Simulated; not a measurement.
# P2N6, a composed functional: a self-consistent calculation at fixed positions

Program: an electronic-structure code (development build), plane waves with its own PAW datasets. The cell is a known structure type with other elements put in, at an estimated volume. It was generated, and needn't be a real material.

## Input

Lengths are in Å, energies in eV and positions fractional. Keys for the starting density, mixing and convergence are left out.

```yaml
crystal:
  lattice:
    - [2.338395, 4.050218, 0.0]
    - [-2.338395, 4.050218, 0.0]
    - [0.0, -2.700146, 4.355835]
  atoms:
    - { symbol: P, position: [0.182, 0.182, 0.546] }
    - { symbol: P, position: [0.818, 0.818, 0.454] }
    - { symbol: "N", position: [0.422, 0.0785, 0.2415] }
    - { symbol: "N", position: [0.741, 0.422, 0.2415] }
    - { symbol: "N", position: [0.0785, 0.741, 0.2415] }
    - { symbol: "N", position: [0.578, 0.9215, 0.7585] }
    - { symbol: "N", position: [0.259, 0.578, 0.7585] }
    - { symbol: "N", position: [0.9215, 0.259, 0.7585] }
kpoints:
  mp_grid: { grid: [3, 3, 3], shift: [0, 0, 0] }
magnetization:
  spin_polarized: false
scf:
  occupations: { method: fermi_dirac, width: 0.1053 }
hamiltonian:
  pseudopotentials: { kind: paw }
  xc: { preset: r2scan0, exx: 0.119 }
basis:
  ecutwfc: 500
```

## Result

The hybrid ran on the mesh above. Its free energy and density were then corrected to a 5×5×4 mesh, by adding the change that an r2SCAN run showed between the two meshes.

- Free energy: -3807.0691 eV per cell, -475.8836 eV per atom (its zero depends on the PAW datasets)
- Valence electrons: 40
- k-points at the start of the run: 6
- Spin: not polarised

Electrons near each atom are the smooth valence density's integral over a sphere (radii in Å: P 1.39, N 1.02). The spheres may overlap, only waves up to 11 Å⁻¹ are summed, and the values aren't ionic charges.

| Atom | Electrons |
|---|---|
| P 1 | 6.16 |
| P 2 | 6.16 |
| N 3 | 4.57 |
| N 4 | 4.57 |
| N 5 | 4.57 |
| N 6 | 4.57 |
| N 7 | 4.57 |
| N 8 | 4.57 |

Long-wave Fourier components of the smooth valence density, as its integral over the cell times exp(-iG·r), in electrons:

| h k l | d, Å | Re | Im |
|---|---|---|---|
| 0 0 1 | 4.356 | -4.00 | 0.00 |
| 0 1 0 | 3.869 | 1.55 | 0.00 |
| 1 0 0 | 3.869 | 1.55 | 0.00 |
| 1 1 -1 | 3.869 | 1.55 | 0.00 |
| 0 1 -1 | 3.442 | -3.12 | 0.00 |
| 1 0 -1 | 3.442 | -3.12 | 0.00 |
| 1 1 0 | 3.442 | -3.12 | 0.00 |
| 0 1 1 | 2.543 | -0.12 | 0.00 |
| 1 0 1 | 2.543 | -0.12 | 0.00 |
| 1 1 -2 | 2.543 | -0.12 | 0.00 |
| 1 -1 0 | 2.338 | -5.96 | 0.00 |
| 1 2 -1 | 2.338 | -5.96 | 0.00 |
| 2 1 -1 | 2.338 | -5.97 | 0.00 |
| 0 1 -2 | 2.196 | 1.38 | 0.00 |

This state isn't known to be the ground state.
